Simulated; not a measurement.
# Ce4As4, PBE: a self-consistent calculation at fixed positions

Program: an electronic-structure code (development build), plane waves with its own PAW datasets. The cell is strained, with displaced atoms. It was generated, and needn't be a real material.

## Input

Lengths are in Å, energies in eV and positions fractional. Keys for the starting density, mixing and convergence are left out.

```yaml
crystal:
  lattice:
    - [-3.128772, 0.030571, 3.080433]
    - [2.988922, -6.020974, 2.879441]
    - [3.188327, 6.28152, 3.201129]
  atoms:
    - { symbol: Ce, position: [0.993619, 0.99538, 0.98308] }
    - { symbol: Ce, position: [0.006921, 0.492117, 0.477811] }
    - { symbol: Ce, position: [0.53837, 0.015337, 0.486784] }
    - { symbol: Ce, position: [0.455526, 0.49781, 0.017231] }
    - { symbol: As, position: [0.034885, 0.270447, 0.739552] }
    - { symbol: As, position: [0.964684, 0.721643, 0.219391] }
    - { symbol: As, position: [0.474128, 0.27069, 0.258631] }
    - { symbol: As, position: [0.486156, 0.763536, 0.767228] }
kpoints:
  mp_grid: { grid: [4, 3, 3], shift: [0.5, 0.0, 0.5] }
magnetization:
  spin_polarized: true
scf:
  occupations: { method: fermi_dirac }
hamiltonian:
  pseudopotentials: { kind: paw }
  xc: pbe
basis:
  ecutwfc: 420
```

## Result

- Free energy: -45737.5319 eV per cell, -5717.1915 eV per atom (its zero depends on the PAW datasets)
- Energy extrapolated to zero smearing: -45737.1283 eV per cell
- Valence electrons: 108
- k-points at the start of the run: 18
- Spin: collinear
- Total spin moment of the cell: about 3.4 μB

Electrons near each atom are the smooth valence density's integral over a sphere (radii in Å: Ce 1.40, As 1.40). The spheres may overlap, only waves up to 11 Å⁻¹ are summed, and the values aren't ionic charges. The spin moments are the program's own, from other spheres that don't overlap.

| Atom | Electrons | Spin moment, μB |
|---|---|---|
| Ce 1 | 9.26 | 0.81 |
| Ce 2 | 9.28 | 0.76 |
| Ce 3 | 9.23 | 0.91 |
| Ce 4 | 9.32 | 0.65 |
| As 5 | 14.12 | -0.04 |
| As 6 | 14.18 | -0.04 |
| As 7 | 14.22 | -0.03 |
| As 8 | 14.09 | -0.04 |

Long-wave Fourier components of the smooth valence density, as its integral over the cell times exp(-iG·r), in electrons:

| h k l | d, Å | Re | Im |
|---|---|---|---|
| 0 0 1 | 7.285 | 2.54 | -2.03 |
| 0 1 0 | 6.883 | -4.92 | -1.30 |
| 0 1 -1 | 6.142 | 0.37 | 1.08 |
| 1 0 0 | 4.390 | 0.10 | -3.38 |
| 0 1 1 | 4.327 | -0.59 | 11.5 |
| 0 1 -2 | 3.791 | 2.38 | -2.87 |
| 1 0 -1 | 3.768 | -3.14 | -3.16 |
| 1 0 1 | 3.752 | 4.87 | -0.96 |
| 1 -1 0 | 3.737 | 2.79 | 3.47 |
| 1 1 0 | 3.666 | -8.64 | 3.96 |
| 0 0 2 | 3.642 | -20.7 | 0.57 |
| 0 2 -1 | 3.618 | 4.03 | 2.19 |
| 1 -1 1 | 3.597 | -20.9 | -4.22 |
| 1 1 -1 | 3.547 | -21.2 | -1.11 |

This state isn't known to be the ground state. An open f shell has many self-consistent states, and a run often ends in a higher one.
